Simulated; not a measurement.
# Rb2F6Ge, r2SCAN: a self-consistent calculation at fixed positions

Program: an electronic-structure code (development build), plane waves with its own PAW datasets. The cell is a known structure type with other elements put in, at an estimated volume, with no exact symmetry. It was generated, and needn't be a real material.

## Input

Lengths are in Å, energies in eV and positions fractional. Keys for the starting density, mixing and convergence are left out.

```yaml
crystal:
  lattice:
    - [5.72329831, -0.08713886, -0.09102157]
    - [-2.93711336, 5.09231161, -0.00419993]
    - [-0.07491232, -0.047242, 4.73244027]
  atoms:
    - { symbol: Rb, position: [0.319397, 0.670115, 0.675538] }
    - { symbol: Rb, position: [0.634827, 0.305012, 0.259497] }
    - { symbol: F, position: [0.143569, 0.853217, 0.208957] }
    - { symbol: F, position: [0.139825, 0.2947, 0.204521] }
    - { symbol: F, position: [0.707832, 0.879501, 0.217342] }
    - { symbol: F, position: [0.842905, 0.145931, 0.770803] }
    - { symbol: F, position: [0.272172, 0.128875, 0.794551] }
    - { symbol: F, position: [0.859791, 0.703326, 0.781769] }
    - { symbol: Ge, position: [0.9772, 0.970617, 0.030729] }
kpoints:
  mp_grid: { grid: [4, 4, 4], shift: [0.0, 0.5, 0.0] }
magnetization:
  spin_polarized: false
scf:
  occupations: { method: fermi_dirac, width: 0.1176 }
  lower_state_search: "off"
hamiltonian:
  pseudopotentials: { kind: paw }
  xc: r2scan
basis:
  ecutwfc: 500
```

## Result

- Free energy: -15725.8179 eV per cell, -1747.3131 eV per atom (its zero depends on the PAW datasets)
- Energy extrapolated to zero smearing: -15725.8179 eV per cell
- Valence electrons: 74
- k-points at the start of the run: 32
- Spin: not polarised

Electrons near each atom are the smooth valence density's integral over a sphere (radii in Å: Rb 1.40, F 0.96, Ge 1.40). The spheres may overlap, only waves up to 11 Å⁻¹ are summed, and the values aren't ionic charges.

| Atom | Electrons |
|---|---|
| Rb 1 | 7.47 |
| Rb 2 | 7.49 |
| F 3 | 6.89 |
| F 4 | 6.79 |
| F 5 | 6.88 |
| F 6 | 6.74 |
| F 7 | 6.77 |
| F 8 | 6.79 |
| Ge 9 | 16.04 |

Long-wave Fourier components of the smooth valence density, as its integral over the cell times exp(-iG·r), in electrons:

| h k l | d, Å | Re | Im |
|---|---|---|---|
| 0 1 0 | 5.046 | 19.5 | 1.28 |
| 1 -1 0 | 5.043 | 15.2 | -0.45 |
| 1 0 0 | 4.912 | 17.7 | 0.77 |
| 0 0 1 | 4.730 | 16.6 | -2.47 |
| 0 1 -1 | 3.487 | 15.4 | 2.41 |
| 1 -1 -1 | 3.481 | 13.9 | -0.67 |
| 1 0 -1 | 3.473 | 12.5 | 1.87 |
| 1 -1 1 | 3.419 | 13.8 | -4.33 |
| 0 1 1 | 3.416 | 11.5 | -2.63 |
| 1 0 1 | 3.345 | 14.0 | 1.70 |
| 1 -2 0 | 2.939 | 7.07 | -1.22 |
| 1 1 0 | 2.862 | 8.14 | 4.74 |
| 2 -1 0 | 2.860 | 7.45 | 0.16 |
| 0 2 0 | 2.523 | -7.14 | 2.33 |

This state isn't known to be the ground state.
